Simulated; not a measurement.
# Ta2O6Ag2, PBE: a self-consistent calculation at fixed positions

Program: an electronic-structure code (development build), plane waves with its own PAW datasets. The cell matches entry 8103400 of the Crystallography Open Database, at 1.045 times its volume per atom.

## Input

Lengths are in Å, energies in eV and positions fractional. Keys for the starting density, mixing and convergence are left out.

```yaml
crystal:
  lattice:
    - [5.609038, 0.0, 0.0]
    - [-2.804519, 4.857574, 0.0]
    - [0.0, -3.23838, 4.638909]
  atoms:
    - { symbol: Ta, position: [0.0, 0.0, 0.0] }
    - { symbol: Ta, position: [0.5, 0.0, 0.5] }
    - { symbol: O, position: [0.8108, 0.5117, 0.753] }
    - { symbol: O, position: [0.2413, 0.0521, 0.753] }
    - { symbol: O, position: [0.7009, 0.9422, 0.753] }
    - { symbol: O, position: [0.7413, 0.9422, 0.253] }
    - { symbol: O, position: [0.2009, 0.5117, 0.253] }
    - { symbol: O, position: [0.3108, 0.0521, 0.253] }
    - { symbol: Ag, position: [0.2492, 0.4984, 0.7476] }
    - { symbol: Ag, position: [0.7492, 0.4984, 0.2476] }
kpoints:
  mp_grid: { grid: [4, 5, 4], shift: [0.0, 0.0, 0.0] }
magnetization:
  spin_polarized: false
scf:
  occupations: { method: gaussian, width: 0.011 }
  lower_state_search: "off"
hamiltonian:
  pseudopotentials: { kind: paw }
  xc: pbe
basis:
  ecutwfc: 420
```

## Result

- Free energy: -38455.1046 eV per cell, -3845.5105 eV per atom (its zero depends on the PAW datasets)
- Energy extrapolated to zero smearing: -38455.1046 eV per cell
- Valence electrons: 100
- k-points at the start of the run: 42
- Spin: not polarised

Electrons near each atom are the smooth valence density's integral over a sphere (radii in Å: Ta 1.40, O 0.95, Ag 1.40). The spheres may overlap, only waves up to 11 Å⁻¹ are summed, and the values aren't ionic charges.

| Atom | Electrons |
|---|---|
| Ta 1 | 11.65 |
| Ta 2 | 11.65 |
| O 3 | 5.74 |
| O 4 | 5.74 |
| O 5 | 5.74 |
| O 6 | 5.74 |
| O 7 | 5.74 |
| O 8 | 5.74 |
| Ag 9 | 17.82 |
| Ag 10 | 17.82 |

Long-wave Fourier components of the smooth valence density, as its integral over the cell times exp(-iG·r), in electrons:

| h k l | d, Å | Re | Im |
|---|---|---|---|
| 1 0 -1 | 3.983 | -4.10 | -0.83 |
| 0 1 0 | 3.983 | -4.10 | 0.83 |
| 1 -1 1 | 3.983 | -4.10 | 0.83 |
| 0 1 -2 | 2.829 | 28.6 | -1.76 |
| 1 0 1 | 2.829 | 28.6 | 1.76 |
| 1 -1 -1 | 2.829 | 28.6 | -1.76 |
| 1 1 -1 | 2.804 | 26.4 | 0.00 |
| 1 -2 1 | 2.804 | 26.4 | 0.00 |
| 2 -1 0 | 2.804 | 26.4 | 0.00 |
| 1 1 0 | 2.400 | -9.82 | 0.20 |
| 1 1 -2 | 2.400 | 9.82 | 0.20 |
| 2 -1 1 | 2.400 | 9.82 | -0.20 |
| 2 -1 -1 | 2.400 | -9.82 | -0.20 |
| 1 -2 0 | 2.400 | 9.82 | 0.20 |

This state isn't known to be the ground state.
